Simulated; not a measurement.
# Li4H4Rh, r2SCAN: a self-consistent calculation at fixed positions

Program: an electronic-structure code (development build), plane waves with its own PAW datasets. The cell is strained, with displaced atoms. It was generated, and needn't be a real material.

## Input

Lengths are in Å, energies in eV and positions fractional. Keys for the starting density, mixing and convergence are left out.

```yaml
crystal:
  lattice:
    - [-0.061019, 0.029542, 4.015549]
    - [3.102125, -3.079585, 1.937999]
    - [3.244196, 3.160636, -2.032027]
  atoms:
    - { symbol: Li, position: [0.216639, 0.178511, 0.606147] }
    - { symbol: Li, position: [0.445328, 0.403405, 0.165655] }
    - { symbol: Li, position: [0.735663, 0.864273, 0.388971] }
    - { symbol: Li, position: [0.631898, 0.631382, 0.829007] }
    - { symbol: H, position: [0.289579, 0.815987, 0.337436] }
    - { symbol: H, position: [0.057403, 0.609854, 0.801089] }
    - { symbol: H, position: [0.748479, 0.217391, 0.674721] }
    - { symbol: H, position: [0.906578, 0.343688, 0.241205] }
    - { symbol: Rh, position: [0.942154, 0.992862, 0.977533] }
kpoints:
  mp_grid: { grid: [5, 4, 4], shift: [0.0, 0.0, 0.5] }
magnetization:
  spin_polarized: false
scf:
  occupations: { method: methfessel_paxton, width: 0.1196 }
  lower_state_search: "off"
hamiltonian:
  pseudopotentials: { kind: paw }
  xc: r2scan
basis:
  ecutwfc: 500
```

## Result

- Free energy: -7302.5958 eV per cell, -811.3995 eV per atom (its zero depends on the PAW datasets)
- Energy extrapolated to zero smearing: -7302.5958 eV per cell
- Valence electrons: 33
- k-points at the start of the run: 40
- Spin: not polarised

Electrons near each atom are the smooth valence density's integral over a sphere (radii in Å: Li 1.40, H 0.66, Rh 1.40). The spheres may overlap, only waves up to 11 Å⁻¹ are summed, and the values aren't ionic charges.

| Atom | Electrons |
|---|---|
| Li 1 | 2.98 |
| Li 2 | 3.03 |
| Li 3 | 2.89 |
| Li 4 | 3.04 |
| H 5 | 0.67 |
| H 6 | 0.67 |
| H 7 | 0.70 |
| H 8 | 0.67 |
| Rh 9 | 16.41 |

Long-wave Fourier components of the smooth valence density, as its integral over the cell times exp(-iG·r), in electrons:

| h k l | d, Å | Re | Im |
|---|---|---|---|
| 0 0 1 | 4.517 | 11.9 | 1.94 |
| 0 1 0 | 4.401 | 12.2 | 0.44 |
| 1 0 -1 | 3.439 | 10.1 | 1.97 |
| 1 0 0 | 3.404 | 9.17 | 5.26 |
| 1 1 -1 | 3.357 | 10.8 | 4.73 |
| 1 1 0 | 3.346 | 9.40 | 3.81 |
| 0 1 1 | 3.171 | 7.57 | 2.27 |
| 0 1 -1 | 3.134 | 7.68 | -0.33 |
| 1 0 -2 | 2.352 | 12.3 | -0.18 |
| 1 -1 -1 | 2.334 | 6.99 | 0.20 |
| 1 0 1 | 2.318 | 5.92 | 5.02 |
| 1 1 -2 | 2.318 | 6.13 | 2.65 |
| 1 -1 0 | 2.315 | 11.4 | 2.96 |
| 1 1 1 | 2.307 | 11.0 | 3.36 |

This state isn't known to be the ground state.
